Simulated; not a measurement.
# Ni4Y4Au4, PBE: a self-consistent calculation at fixed positions

Program: an electronic-structure code (development build), plane waves with its own PAW datasets. The cell is a known structure type with other elements put in, at an estimated volume. It was generated, and needn't be a real material.

## Input

Lengths are in Å, energies in eV and positions fractional. Keys for the starting density, mixing and convergence are left out.

```yaml
crystal:
  lattice:
    - [6.863383, 0.0, 0.0]
    - [0.0, 4.271252, 0.0]
    - [0.0, 0.0, 7.804285]
  atoms:
    - { symbol: Ni, position: [0.1618, 0.25, 0.06539] }
    - { symbol: Ni, position: [0.3382, 0.75, 0.56539] }
    - { symbol: Ni, position: [0.6618, 0.25, 0.43461] }
    - { symbol: Ni, position: [0.8382, 0.75, 0.93461] }
    - { symbol: "Y", position: [0.0209, 0.25, 0.6858] }
    - { symbol: "Y", position: [0.4791, 0.75, 0.1858] }
    - { symbol: "Y", position: [0.5209, 0.25, 0.8142] }
    - { symbol: "Y", position: [0.9791, 0.75, 0.3142] }
    - { symbol: Au, position: [0.27457, 0.25, 0.38338] }
    - { symbol: Au, position: [0.22543, 0.75, 0.88338] }
    - { symbol: Au, position: [0.77457, 0.25, 0.11662] }
    - { symbol: Au, position: [0.72543, 0.75, 0.61662] }
kpoints:
  mp_grid: { grid: [3, 4, 3], shift: [0.0, 0.0, 0.0] }
magnetization:
  spin_polarized: false
scf:
  occupations: { method: fermi_dirac }
  lower_state_search: "off"
hamiltonian:
  pseudopotentials: { kind: paw }
  xc: pbe
basis:
  ecutwfc: 420
```

## Result

- Free energy: -91357.6181 eV per cell, -7613.1348 eV per atom (its zero depends on the PAW datasets)
- Energy extrapolated to zero smearing: -91357.4860 eV per cell
- Valence electrons: 192
- k-points at the start of the run: 12
- Spin: not polarised

Electrons near each atom are the smooth valence density's integral over a sphere (radii in Å: Ni 1.38, Y 1.40, Au 1.40). The spheres may overlap, only waves up to 11 Å⁻¹ are summed, and the values aren't ionic charges.

| Atom | Electrons |
|---|---|
| Ni 1 | 17.57 |
| Ni 2 | 17.57 |
| Ni 3 | 17.57 |
| Ni 4 | 17.57 |
| Y 5 | 8.90 |
| Y 6 | 8.90 |
| Y 7 | 8.90 |
| Y 8 | 8.90 |
| Au 9 | 18.05 |
| Au 10 | 18.05 |
| Au 11 | 18.05 |
| Au 12 | 18.05 |

Long-wave Fourier components of the smooth valence density, as its integral over the cell times exp(-iG·r), in electrons:

| h k l | d, Å | Re | Im |
|---|---|---|---|
| 1 0 1 | 5.154 | 25.9 | 0.00 |
| 1 0 -1 | 5.154 | 25.9 | 0.00 |
| 0 0 2 | 3.902 | 28.4 | 0.00 |
| 0 1 1 | 3.747 | -36.8 | 0.00 |
| 0 1 -1 | 3.747 | 36.8 | 0.00 |
| 2 0 0 | 3.432 | -52.4 | 0.00 |
| 1 0 2 | 3.392 | 12.6 | 0.00 |
| 1 0 -2 | 3.392 | -12.6 | 0.00 |
| 1 1 1 | 3.289 | -6.14 | 0.00 |
| 1 1 -1 | 3.289 | -6.14 | 0.00 |
| 1 -1 1 | 3.289 | 6.14 | 0.00 |
| 1 -1 -1 | 3.289 | 6.14 | 0.00 |
| 2 0 1 | 3.141 | -4.83 | 0.00 |
| 2 0 -1 | 3.141 | 4.83 | 0.00 |

This state isn't known to be the ground state.
